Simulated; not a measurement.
# Ir6Hf2Pb2Ti2O6, PBE: a self-consistent calculation at fixed positions

Program: an electronic-structure code (development build), plane waves with its own PAW datasets. The cell is a stack of two films. It was generated, and needn't be a real material.

## Input

Lengths are in Å, energies in eV and positions fractional. Keys for the starting density, mixing and convergence are left out.

```yaml
crystal:
  lattice:
    - [4.009174, 0.001618, 0.000598]
    - [0.001618, 4.006826, 0.000642]
    - [0.00254, 0.002729, 17.040097]
  atoms:
    - { symbol: Ir, position: [0.59236, 0.985056, 0.172948] }
    - { symbol: Ir, position: [0.563969, 0.983495, 0.405187] }
    - { symbol: Ir, position: [0.577633, 0.47947, 0.063938] }
    - { symbol: Ir, position: [0.581313, 0.48681, 0.286743] }
    - { symbol: Ir, position: [0.051375, 0.499544, 0.178834] }
    - { symbol: Ir, position: [0.083717, 0.468971, 0.406581] }
    - { symbol: Hf, position: [0.063308, 0.996366, 0.057165] }
    - { symbol: Hf, position: [0.068034, 0.976851, 0.280008] }
    - { symbol: Pb, position: [0.62217, 0.268503, 0.667374] }
    - { symbol: Pb, position: [0.63573, 0.281253, 0.90352] }
    - { symbol: Ti, position: [0.115616, 0.784857, 0.540011] }
    - { symbol: Ti, position: [0.132842, 0.778063, 0.780989] }
    - { symbol: O, position: [0.158231, 0.77185, 0.663211] }
    - { symbol: O, position: [0.1396, 0.759834, 0.908074] }
    - { symbol: O, position: [0.629823, 0.751166, 0.555354] }
    - { symbol: O, position: [0.646765, 0.7922, 0.783455] }
    - { symbol: O, position: [0.107127, 0.281991, 0.542916] }
    - { symbol: O, position: [0.13425, 0.289305, 0.783354] }
kpoints:
  mp_grid: { grid: [5, 5, 1], shift: [0.5, 0.5, 0.0] }
magnetization:
  spin_polarized: false
scf:
  occupations: { method: fermi_dirac }
  lower_state_search: "off"
hamiltonian:
  pseudopotentials: { kind: paw }
  xc: pbe
basis:
  ecutwfc: 420
```

## Result

- Free energy: -135278.6250 eV per cell, -7515.4792 eV per atom (its zero depends on the PAW datasets)
- Energy extrapolated to zero smearing: -135278.4852 eV per cell
- Valence electrons: 242
- k-points at the start of the run: 13
- Spin: not polarised

Electrons near each atom are the smooth valence density's integral over a sphere (radii in Å: Ir 1.40, Hf 1.40, Pb 1.40, Ti 1.40, O 0.95). The spheres may overlap, only waves up to 11 Å⁻¹ are summed, and the values aren't ionic charges.

| Atom | Electrons |
|---|---|
| Ir 1 | 16.21 |
| Ir 2 | 15.77 |
| Ir 3 | 16.07 |
| Ir 4 | 16.06 |
| Ir 5 | 16.23 |
| Ir 6 | 15.84 |
| Hf 7 | 23.95 |
| Hf 8 | 24.32 |
| Pb 9 | 11.75 |
| Pb 10 | 11.82 |
| Ti 11 | 11.39 |
| Ti 12 | 11.50 |
| O 13 | 5.62 |
| O 14 | 5.49 |
| O 15 | 5.60 |
| O 16 | 5.65 |
| O 17 | 5.61 |
| O 18 | 5.65 |

Long-wave Fourier components of the smooth valence density, as its integral over the cell times exp(-iG·r), in electrons:

| h k l | d, Å | Re | Im |
|---|---|---|---|
| 0 0 1 | 17.040 | 6.36 | -47.6 |
| 0 0 2 | 8.520 | -18.5 | -9.49 |
| 0 0 3 | 5.680 | 1.90 | -11.5 |
| 0 0 4 | 4.260 | 2.27 | -23.7 |
| 1 0 0 | 4.009 | 22.2 | -8.73 |
| 0 1 0 | 4.007 | 16.3 | 9.46 |
| 1 0 1 | 3.903 | 3.11 | -2.36 |
| 1 0 -1 | 3.902 | -0.90 | 14.8 |
| 0 1 1 | 3.901 | 2.51 | -17.0 |
| 0 1 -1 | 3.900 | 8.05 | 1.74 |
| 1 0 2 | 3.628 | 1.46 | -4.56 |
| 1 0 -2 | 3.627 | -2.90 | 2.70 |
| 0 1 2 | 3.626 | 0.81 | -6.76 |
| 0 1 -2 | 3.625 | -3.69 | 0.43 |

This state isn't known to be the ground state.
